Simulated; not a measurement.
# Cu2Rh4S8, a composed functional: a self-consistent calculation at fixed positions

Program: an electronic-structure code (development build), plane waves with its own PAW datasets. The cell matches entry 9012162 of the Crystallography Open Database, at 1.026 times its volume per atom.

## Input

Lengths are in Å, energies in eV and positions fractional. Keys for the starting density, mixing and convergence are left out.

```yaml
crystal:
  lattice:
    - [0.0, 4.98761476, 4.98761476]
    - [4.98761476, 0.0, 4.98761476]
    - [4.98761476, 4.98761476, 0.0]
  atoms:
    - { symbol: Cu, position: [0.0, 0.0, 0.0] }
    - { symbol: Cu, position: [0.25, 0.25, 0.25] }
    - { symbol: Rh, position: [0.625, 0.625, 0.625] }
    - { symbol: Rh, position: [0.125, 0.625, 0.625] }
    - { symbol: Rh, position: [0.625, 0.625, 0.125] }
    - { symbol: Rh, position: [0.625, 0.125, 0.625] }
    - { symbol: S, position: [0.384, 0.384, 0.384] }
    - { symbol: S, position: [0.402, 0.866, 0.866] }
    - { symbol: S, position: [0.384, 0.384, 0.848] }
    - { symbol: S, position: [0.866, 0.402, 0.866] }
    - { symbol: S, position: [0.848, 0.384, 0.384] }
    - { symbol: S, position: [0.866, 0.866, 0.866] }
    - { symbol: S, position: [0.384, 0.848, 0.384] }
    - { symbol: S, position: [0.866, 0.866, 0.402] }
kpoints:
  mp_grid: { grid: [3, 3, 3], shift: [0.0, 0.0, 0.0] }
magnetization:
  spin_polarized: false
scf:
  occupations: { method: fermi_dirac }
  lower_state_search: "off"
hamiltonian:
  pseudopotentials: { kind: paw }
  xc:
    exchange: { pbe: { weight: 1.0, kappa: 0.881, mu: 0.2333 } }
    correlation: pbe
basis:
  ecutwfc: 420
```

## Result

- Free energy: -46170.2793 eV per cell, -3297.8771 eV per atom (its zero depends on the PAW datasets)
- Energy extrapolated to zero smearing: -46170.1498 eV per cell
- Valence electrons: 154
- k-points at the start of the run: 4
- Spin: not polarised

Electrons near each atom are the smooth valence density's integral over a sphere (radii in Å: Cu 1.40, Rh 1.40, S 1.32). The spheres may overlap, only waves up to 11 Å⁻¹ are summed, and the values aren't ionic charges.

| Atom | Electrons |
|---|---|
| Cu 1 | 18.68 |
| Cu 2 | 18.68 |
| Rh 3 | 16.43 |
| Rh 4 | 16.43 |
| Rh 5 | 16.43 |
| Rh 6 | 16.43 |
| S 7 | 5.42 |
| S 8 | 5.42 |
| S 9 | 5.42 |
| S 10 | 5.42 |
| S 11 | 5.42 |
| S 12 | 5.42 |
| S 13 | 5.42 |
| S 14 | 5.42 |

Long-wave Fourier components of the smooth valence density, as its integral over the cell times exp(-iG·r), in electrons:

| h k l | d, Å | Re | Im |
|---|---|---|---|
| 0 0 1 | 5.759 | -5.72 | 5.72 |
| 0 1 0 | 5.759 | -5.72 | 5.72 |
| 1 0 0 | 5.759 | -5.72 | 5.72 |
| 1 1 1 | 5.759 | -5.72 | -5.72 |
| 0 1 -1 | 3.527 | 31.3 | 0.00 |
| 1 0 -1 | 3.527 | 31.3 | 0.00 |
| 1 1 2 | 3.527 | 31.3 | 0.00 |
| 1 2 1 | 3.527 | 31.3 | 0.00 |
| 1 -1 0 | 3.527 | 31.3 | 0.00 |
| 2 1 1 | 3.527 | 31.3 | 0.00 |
| 0 1 2 | 3.008 | 29.2 | 29.2 |
| 0 2 1 | 3.008 | 29.2 | 29.2 |
| 1 0 2 | 3.008 | 29.2 | 29.2 |
| 1 1 -1 | 3.008 | 29.2 | -29.2 |

This state isn't known to be the ground state.
